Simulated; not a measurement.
# Lu2O6B2, revPBE: a self-consistent calculation at fixed positions

Program: an electronic-structure code (development build), plane waves with its own PAW datasets. The cell matches entry 2300379 of the Crystallography Open Database, at 0.981 times its volume per atom.

## Input

Lengths are in Å, energies in eV and positions fractional. Keys for the starting density, mixing and convergence are left out.

```yaml
crystal:
  lattice:
    - [2.441757, 4.229243, 0.0]
    - [-2.441757, 4.229243, 0.0]
    - [-2.441757, 1.409744, 5.369054]
  atoms:
    - { symbol: Lu, position: [0.0, 0.0, 0.0] }
    - { symbol: Lu, position: [0.5, 0.0, 0.5] }
    - { symbol: O, position: [0.9713, 0.7787, 0.75] }
    - { symbol: O, position: [0.25, 0.2213, 0.75] }
    - { symbol: O, position: [0.5287, 0.5, 0.75] }
    - { symbol: O, position: [0.0287, 0.2213, 0.25] }
    - { symbol: O, position: [0.75, 0.7787, 0.25] }
    - { symbol: O, position: [0.4713, 0.5, 0.25] }
    - { symbol: B, position: [0.25, 0.5, 0.75] }
    - { symbol: B, position: [0.75, 0.5, 0.25] }
kpoints:
  mp_grid: { grid: [5, 5, 4], shift: [0.0, 0.0, 0.5] }
magnetization:
  spin_polarized: false
scf:
  occupations: { method: gaussian, width: 0.0521 }
  lower_state_search: "off"
hamiltonian:
  pseudopotentials: { kind: paw }
  xc: revpbe
basis:
  ecutwfc: 420
```

## Result

- Free energy: -33223.3400 eV per cell, -3322.3340 eV per atom (its zero depends on the PAW datasets)
- Energy extrapolated to zero smearing: -33223.3400 eV per cell
- Valence electrons: 92
- k-points at the start of the run: 30
- Spin: not polarised

Electrons near each atom are the smooth valence density's integral over a sphere (radii in Å: Lu 1.40, O 0.95, B 1.15). The spheres may overlap, only waves up to 11 Å⁻¹ are summed, and the values aren't ionic charges.

| Atom | Electrons |
|---|---|
| Lu 1 | 23.04 |
| Lu 2 | 23.04 |
| O 3 | 5.95 |
| O 4 | 5.95 |
| O 5 | 5.95 |
| O 6 | 5.95 |
| O 7 | 5.95 |
| O 8 | 5.95 |
| B 9 | 5.56 |
| B 10 | 5.56 |

Long-wave Fourier components of the smooth valence density, as its integral over the cell times exp(-iG·r), in electrons:

| h k l | d, Å | Re | Im |
|---|---|---|---|
| 0 1 0 | 3.744 | 28.7 | 0.00 |
| 1 1 1 | 3.744 | 28.7 | 0.00 |
| 1 0 -1 | 3.744 | 28.7 | 0.00 |
| 1 1 -1 | 2.916 | 41.8 | 0.00 |
| 0 1 2 | 2.916 | 41.8 | 0.00 |
| 1 0 1 | 2.916 | 41.8 | 0.00 |
| 0 0 2 | 2.684 | 4.76 | 0.00 |
| 1 2 1 | 2.442 | 21.6 | 0.00 |
| 1 -1 -1 | 2.442 | 21.6 | 0.00 |
| 2 1 0 | 2.442 | 21.6 | 0.00 |
| 1 2 0 | 2.223 | -16.4 | 0.00 |
| 1 2 2 | 2.223 | 16.4 | 0.00 |
| 2 1 -1 | 2.223 | 16.4 | 0.00 |
| 1 -1 0 | 2.223 | 16.4 | 0.00 |

This state isn't known to be the ground state.
